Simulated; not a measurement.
# F4Cu4O4H4, PBE +U: a self-consistent calculation at fixed positions

Program: an electronic-structure code (development build), plane waves with its own PAW datasets. The cell is strained, with displaced atoms. It was generated, and needn't be a real material.

## Input

Lengths are in Å, energies in eV and positions fractional. Keys for the starting density, mixing and convergence are left out.

```yaml
crystal:
  lattice:
    - [5.384766, 0.027291, 0.040699]
    - [0.032826, 6.2485, -0.016797]
    - [-1.969723, -0.022479, 4.602529]
  atoms:
    - { symbol: F, position: [0.377214, 0.389775, 0.736053] }
    - { symbol: F, position: [0.125663, 0.88281, 0.256628] }
    - { symbol: F, position: [0.620476, 0.615028, 0.254062] }
    - { symbol: F, position: [0.877381, 0.115032, 0.737961] }
    - { symbol: Cu, position: [0.252961, 0.12121, 0.9949] }
    - { symbol: Cu, position: [0.247223, 0.626004, 0.012689] }
    - { symbol: Cu, position: [0.739605, 0.878129, 0.007934] }
    - { symbol: Cu, position: [0.753771, 0.376253, 0.986663] }
    - { symbol: O, position: [0.164366, 0.36411, 0.176766] }
    - { symbol: O, position: [0.336151, 0.869684, 0.818349] }
    - { symbol: O, position: [0.839288, 0.638165, 0.821737] }
    - { symbol: O, position: [0.665529, 0.133472, 0.177558] }
    - { symbol: H, position: [0.200866, 0.372071, 0.381424] }
    - { symbol: H, position: [0.29037, 0.874551, 0.613899] }
    - { symbol: H, position: [0.782466, 0.630291, 0.612061] }
    - { symbol: H, position: [0.709889, 0.122662, 0.387682] }
kpoints:
  mp_grid: { grid: [4, 3, 4], shift: [0.5, 0.5, 0.0] }
magnetization:
  spin_polarized: true
scf:
  occupations: { method: fermi_dirac }
hamiltonian:
  pseudopotentials: { kind: paw }
  xc: pbe
  hubbard:
    projectors: all-electron-ortho-atomic
    sites: [{ species: Cu, l: d, u_eff: 2.01 }]
basis:
  ecutwfc: 420
```

## Result

- Free energy: -32062.5001 eV per cell, -2003.9063 eV per atom (its zero depends on the PAW datasets)
- Energy extrapolated to zero smearing: -32062.4990 eV per cell
- Valence electrons: 132
- k-points at the start of the run: 24
- Spin: collinear
- Total spin moment of the cell: about 0.0 μB

Electrons near each atom are the smooth valence density's integral over a sphere (radii in Å: F 0.96, Cu 1.40, O 0.95, H 0.66). The spheres may overlap, only waves up to 11 Å⁻¹ are summed, and the values aren't ionic charges. The spin moments are the program's own, from other spheres that don't overlap.

| Atom | Electrons | Spin moment, μB |
|---|---|---|
| F 1 | 6.70 | 0.06 |
| F 2 | 6.71 | -0.05 |
| F 3 | 6.71 | -0.06 |
| F 4 | 6.71 | 0.05 |
| Cu 5 | 19.00 | 0.66 |
| Cu 6 | 18.94 | -0.67 |
| Cu 7 | 19.00 | -0.66 |
| Cu 8 | 18.89 | 0.66 |
| O 9 | 5.89 | 0.03 |
| O 10 | 5.90 | -0.03 |
| O 11 | 5.88 | -0.03 |
| O 12 | 5.88 | 0.03 |
| H 13 | 1.06 | 0.00 |
| H 14 | 1.08 | 0.00 |
| H 15 | 1.04 | 0.00 |
| H 16 | 1.01 | 0.00 |

Long-wave Fourier components of the smooth valence density, as its integral over the cell times exp(-iG·r), in electrons:

| h k l | d, Å | Re | Im |
|---|---|---|---|
| 0 1 0 | 6.248 | 0.63 | 0.44 |
| 1 0 0 | 4.966 | -0.73 | -0.21 |
| 0 0 1 | 4.617 | 71.9 | -0.18 |
| 1 0 -1 | 4.314 | 0.77 | -0.08 |
| 1 1 0 | 3.902 | 4.95 | -0.74 |
| 1 -1 0 | 3.874 | 3.80 | 0.60 |
| 0 1 -1 | 3.723 | -3.36 | 0.58 |
| 0 1 1 | 3.704 | 4.37 | 0.26 |
| 1 1 -1 | 3.569 | -5.75 | -1.15 |
| 1 -1 -1 | 3.531 | -6.50 | 0.22 |
| 0 2 0 | 3.124 | 2.08 | 0.02 |
| 1 0 1 | 2.873 | -1.71 | 0.25 |
| 2 0 -1 | 2.657 | -22.2 | -1.99 |
| 1 2 0 | 2.653 | -25.4 | -0.68 |

This state isn't known to be the ground state.
